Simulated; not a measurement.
# V2C2, PBEsol +U with spin-orbit coupling: a self-consistent calculation at fixed positions

Program: an electronic-structure code (development build), plane waves with its own PAW datasets. The cell is strained, with displaced atoms. It was generated, and needn't be a real material.

## Input

Lengths are in Å, energies in eV and positions fractional. Keys for the starting density, mixing and convergence are left out.

```yaml
crystal:
  lattice:
    - [-2.172749, 4.363732, 2.178051]
    - [2.175067, 0.000844, 2.17868]
    - [2.175663, 2.183198, 0.000248]
  atoms:
    - { symbol: V, position: [0.998263, 0.039685, 0.029607], spin: 2, spin_axis: [0.70588, 0.70833, 8.0e-05] }
    - { symbol: V, position: [0.517021, 0.497589, 0.955969], spin: 2, spin_axis: [0.70588, 0.70833, 8.0e-05] }
    - { symbol: C, position: [0.261925, 0.764333, 0.459592] }
    - { symbol: C, position: [0.734959, 0.293375, 0.465293] }
kpoints:
  mp_grid: { grid: [4, 7, 7], shift: [0.5, 0.0, 0.0] }
magnetization:
  noncollinear: true
  spin_orbit: true
scf:
  occupations: { method: fermi_dirac }
hamiltonian:
  pseudopotentials: { kind: paw_fr }
  xc: pbesol
  hubbard:
    projectors: all-electron-ortho-atomic
    sites: [{ species: V, l: d, u_eff: 4.02 }]
basis:
  ecutwfc: 420
```

## Result

- Free energy: -6256.3412 eV per cell, -1564.0853 eV per atom (its zero depends on the PAW datasets)
- Energy extrapolated to zero smearing: -6256.3265 eV per cell
- Valence electrons: 34
- k-points at the start of the run: 196
- Spin: spinor wavefunctions
- Total spin moment of the cell: about (1.9, 0.2, -0.5) μB

Electrons near each atom are the smooth valence density's integral over a sphere (radii in Å: V 1.40, C 1.06). The spheres may overlap, only waves up to 11 Å⁻¹ are summed, and the values aren't ionic charges. The spin moments are the program's own, under a smooth weight round each atom that overlaps its neighbours', so an atom can show some of a neighbour's spin and they needn't add up to the total.

| Atom | Electrons | Spin moment (x, y, z), μB |
|---|---|---|
| V 1 | 12.46 | 1.09, 0.13, -0.26 |
| V 2 | 12.71 | 0.97, 0.12, -0.22 |
| C 3 | 3.78 | -0.11, -0.01, 0.03 |
| C 4 | 3.92 | -0.04, -0.01, 0.01 |

Eigenvalues of the Hubbard occupation matrices (spin and orbital together):

- V 1 3d: 0.12 0.15 0.15 0.21 0.32 0.35 0.43 0.47 0.51 0.90
- V 2 3d: 0.11 0.16 0.17 0.26 0.34 0.36 0.39 0.42 0.53 0.89

Long-wave Fourier components of the smooth valence density, as the integral over the cell of the density times exp(-iG·r), in electrons:

| h k l | d, Å | Re | Im |
|---|---|---|---|
| 1 0 0 | 5.029 | -0.52 | 1.27 |
| 1 0 1 | 2.631 | 0.26 | -2.54 |
| 0 1 0 | 2.627 | -0.56 | -1.94 |
| 0 1 1 | 2.625 | 0.02 | -5.30 |
| 1 1 1 | 2.516 | 9.79 | -1.91 |
| 0 0 1 | 2.516 | 10.2 | -0.28 |
| 1 -1 0 | 2.515 | 10.4 | 0.23 |
| 2 0 0 | 2.515 | 10.4 | -1.47 |
| 2 0 1 | 2.182 | 15.1 | 0.13 |
| 1 1 0 | 2.178 | 15.1 | -2.55 |
| 1 -1 -1 | 2.175 | 14.2 | 0.09 |
| 2 1 1 | 2.001 | -0.29 | -2.77 |
| 2 -1 0 | 1.998 | 0.55 | 2.94 |
| 1 0 -1 | 1.998 | 0.50 | 3.16 |

This state isn't known to be the ground state.
